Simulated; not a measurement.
# I2Pt2S4Cs2, a composed functional: a self-consistent calculation at fixed positions

Program: an electronic-structure code (development build), plane waves with its own PAW datasets. The cell is a known structure type with other elements put in, at an estimated volume. It was generated, and needn't be a real material.

## Input

Lengths are in Å, energies in eV and positions fractional. Keys for the starting density, mixing and convergence are left out.

```yaml
crystal:
  lattice:
    - [6.928841, 0.0, 0.0]
    - [3.46442, -7.396356, 0.0]
    - [0.0, 0.0, -6.353761]
  atoms:
    - { symbol: I, position: [0.75, 0.0, 0.5] }
    - { symbol: I, position: [0.25, 0.0, 0.5] }
    - { symbol: Pt, position: [0.5, 0.0, 0.0] }
    - { symbol: Pt, position: [0.0, 0.0, 0.0] }
    - { symbol: S, position: [0.6087, 0.7826, 0.7119] }
    - { symbol: S, position: [0.8913, 0.2174, 0.7119] }
    - { symbol: S, position: [0.3913, 0.2174, 0.2881] }
    - { symbol: S, position: [0.1087, 0.7826, 0.2881] }
    - { symbol: Cs, position: [0.25, 0.5, 0.7719] }
    - { symbol: Cs, position: [0.75, 0.5, 0.2281] }
kpoints:
  mp_grid: { grid: [3, 3, 3], shift: [0.0, 0.5, 0.0] }
magnetization:
  spin_polarized: false
scf:
  occupations: { method: cold, width: 0.14 }
  lower_state_search: "off"
hamiltonian:
  pseudopotentials: { kind: paw }
  xc: { exchange: { rpbe: 0.64, slater: 0.36 }, correlation: pbesol }
basis:
  ecutwfc: 420
```

## Result

- Free energy: -54494.0701 eV per cell, -5449.4070 eV per atom (its zero depends on the PAW datasets)
- Energy extrapolated to zero smearing: -54494.0716 eV per cell
- Valence electrons: 112
- k-points at the start of the run: 8
- Spin: not polarised

Electrons near each atom are the smooth valence density's integral over a sphere (radii in Å: I 1.40, Pt 1.40, S 1.32, Cs 1.40). The spheres may overlap, only waves up to 11 Å⁻¹ are summed, and the values aren't ionic charges.

| Atom | Electrons |
|---|---|
| I 1 | 14.98 |
| I 2 | 14.98 |
| Pt 3 | 16.73 |
| Pt 4 | 16.73 |
| S 5 | 5.19 |
| S 6 | 5.19 |
| S 7 | 5.19 |
| S 8 | 5.19 |
| Cs 9 | 6.67 |
| Cs 10 | 6.67 |

Long-wave Fourier components of the smooth valence density, as its integral over the cell times exp(-iG·r), in electrons:

| h k l | d, Å | Re | Im |
|---|---|---|---|
| 0 1 0 | 7.396 | 53.6 | 0.00 |
| 0 0 1 | 6.354 | -0.39 | 0.00 |
| 0 1 1 | 4.820 | 0.16 | 0.00 |
| 0 1 -1 | 4.820 | 0.16 | 0.00 |
| 1 0 1 | 4.465 | 0.22 | 0.00 |
| 1 0 -1 | 4.465 | -0.22 | 0.00 |
| 1 1 1 | 4.465 | -0.22 | 0.00 |
| 1 1 -1 | 4.465 | 0.22 | 0.00 |
| 0 2 0 | 3.698 | 44.5 | 0.00 |
| 2 1 0 | 3.464 | 22.3 | 0.00 |
| 1 -1 1 | 3.396 | -17.9 | 0.00 |
| 1 -1 -1 | 3.396 | 17.9 | 0.00 |
| 1 2 1 | 3.396 | 17.9 | 0.00 |
| 1 2 -1 | 3.396 | -17.9 | 0.00 |

This state isn't known to be the ground state.
